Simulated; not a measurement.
# Zn3As2, PBE: a self-consistent calculation at fixed positions

Program: an electronic-structure code (development build), plane waves with its own PAW datasets. The cell is a known structure type with other elements put in, then strained and with its atoms displaced. It was generated, and needn't be a real material.

## Input

Lengths are in Å, energies in eV and positions fractional. Keys for the starting density, mixing and convergence are left out.

```yaml
crystal:
  lattice:
    - [2.036188, 3.670642, -0.074744]
    - [-2.12215, 3.720273, -0.082185]
    - [0.011759, -0.143172, 6.393749]
  atoms:
    - { symbol: Zn, position: [0.965715, 0.978609, 0.991735] }
    - { symbol: As, position: [0.338979, 0.35426, 0.217752] }
    - { symbol: As, position: [0.658141, 0.654275, 0.775409] }
    - { symbol: Zn, position: [0.29127, 0.422865, 0.607925] }
    - { symbol: Zn, position: [0.684546, 0.620963, 0.402216] }
kpoints:
  mp_grid: { grid: [5, 5, 3], shift: [0.5, 0.5, 0.5] }
magnetization:
  spin_polarized: false
scf:
  occupations: { method: fermi_dirac }
  lower_state_search: "off"
hamiltonian:
  pseudopotentials: { kind: paw }
  xc: pbe
basis:
  ecutwfc: 420
```

## Result

- Free energy: -19669.1670 eV per cell, -3933.8334 eV per atom (its zero depends on the PAW datasets)
- Energy extrapolated to zero smearing: -19669.1476 eV per cell
- Valence electrons: 66
- k-points at the start of the run: 38
- Spin: not polarised

Electrons near each atom are the smooth valence density's integral over a sphere (radii in Å: Zn 1.40, As 1.40). The spheres may overlap, only waves up to 11 Å⁻¹ are summed, and the values aren't ionic charges.

| Atom | Electrons |
|---|---|
| Zn 1 | 11.02 |
| As 2 | 14.07 |
| As 3 | 14.14 |
| Zn 4 | 11.38 |
| Zn 5 | 11.37 |

Long-wave Fourier components of the smooth valence density, as its integral over the cell times exp(-iG·r), in electrons:

| h k l | d, Å | Re | Im |
|---|---|---|---|
| 0 0 1 | 6.389 | -1.62 | 1.20 |
| 1 1 0 | 3.692 | -4.83 | 3.64 |
| 0 1 0 | 3.660 | -19.1 | 3.66 |
| 1 0 0 | 3.587 | -9.11 | 1.41 |
| 1 1 -1 | 3.259 | 1.61 | 3.01 |
| 0 1 -1 | 3.209 | 28.3 | -0.53 |
| 0 0 2 | 3.195 | -6.16 | -0.25 |
| 1 0 -1 | 3.153 | 18.5 | 0.65 |
| 0 1 1 | 3.143 | 6.77 | -1.21 |
| 1 1 1 | 3.138 | 19.5 | 3.99 |
| 1 0 1 | 3.103 | 3.39 | 2.31 |
| 1 1 -2 | 2.470 | -7.48 | 1.79 |
| 0 1 -2 | 2.436 | 26.6 | -1.14 |
| 1 0 -2 | 2.408 | 32.7 | 2.03 |

This state isn't known to be the ground state.
